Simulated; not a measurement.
# IrS2, r2SCAN with spin-orbit coupling: a self-consistent calculation at fixed positions

Program: an electronic-structure code (development build), plane waves with its own PAW datasets. The cell is a known structure type with other elements put in, at an estimated volume. It was generated, and needn't be a real material.

## Input

Lengths are in Å, energies in eV and positions fractional. Keys for the starting density, mixing and convergence are left out.

```yaml
crystal:
  lattice:
    - [1.777836, 3.079301, 0.0]
    - [-1.777836, 3.079301, 0.0]
    - [0.0, 0.0, 5.056536]
  atoms:
    - { symbol: Ir, position: [0.0, 0.0, 0.0], spin: 1, spin_axis: [0.0, 0.0, 1.0] }
    - { symbol: S, position: [0.3333, 0.3334, 0.227] }
    - { symbol: S, position: [0.6667, 0.6666, 0.773] }
kpoints:
  mp_grid: { grid: [6, 6, 4], shift: [0.0, 0.0, 0.0] }
magnetization:
  noncollinear: true
  spin_orbit: true
scf:
  occupations: { method: fermi_dirac, width: 0.0147 }
hamiltonian:
  pseudopotentials: { kind: paw_fr }
  xc: r2scan
basis:
  ecutwfc: 500
```

## Result

- Free energy: -13736.0605 eV per cell, -4578.6868 eV per atom (its zero depends on the PAW datasets)
- Energy extrapolated to zero smearing: -13736.0598 eV per cell
- Valence electrons: 29
- k-points at the start of the run: 47
- Spin: spinor wavefunctions
- Total spin moment of the cell: about (0.0, 0.0, 0.2) μB

Electrons near each atom are the smooth valence density's integral over a sphere (radii in Å: Ir 1.40, S 1.32). The spheres may overlap, only waves up to 11 Å⁻¹ are summed, and the values aren't ionic charges. The spin moments are the program's own, under a smooth weight round each atom that overlaps its neighbours', so an atom can show some of a neighbour's spin and they needn't add up to the total.

| Atom | Electrons | Spin moment (x, y, z), μB |
|---|---|---|
| Ir 1 | 16.32 | 0.00, 0.00, 0.07 |
| S 2 | 5.52 | 0.00, 0.00, 0.04 |
| S 3 | 5.52 | 0.00, 0.00, 0.04 |

Long-wave Fourier components of the smooth valence density, as the integral over the cell of the density times exp(-iG·r), in electrons:

| h k l | d, Å | Re | Im |
|---|---|---|---|
| 0 0 1 | 5.056 | 15.1 | 0.00 |
| 0 1 0 | 3.079 | 7.50 | 0.00 |
| 1 1 0 | 3.079 | 7.50 | 0.00 |
| 1 0 0 | 3.079 | 7.50 | 0.00 |
| 0 1 1 | 2.630 | 4.90 | 0.00 |
| 0 1 -1 | 2.630 | 11.7 | 0.00 |
| 1 0 1 | 2.630 | 4.90 | 0.00 |
| 1 0 -1 | 2.630 | 11.7 | 0.00 |
| 1 1 1 | 2.630 | 11.7 | 0.00 |
| 1 1 -1 | 2.630 | 4.90 | 0.00 |
| 0 0 2 | 2.528 | 4.83 | 0.00 |
| 0 1 2 | 1.954 | 5.73 | 0.00 |
| 0 1 -2 | 1.954 | 6.47 | 0.00 |
| 1 1 2 | 1.954 | 6.47 | 0.00 |

This state isn't known to be the ground state.
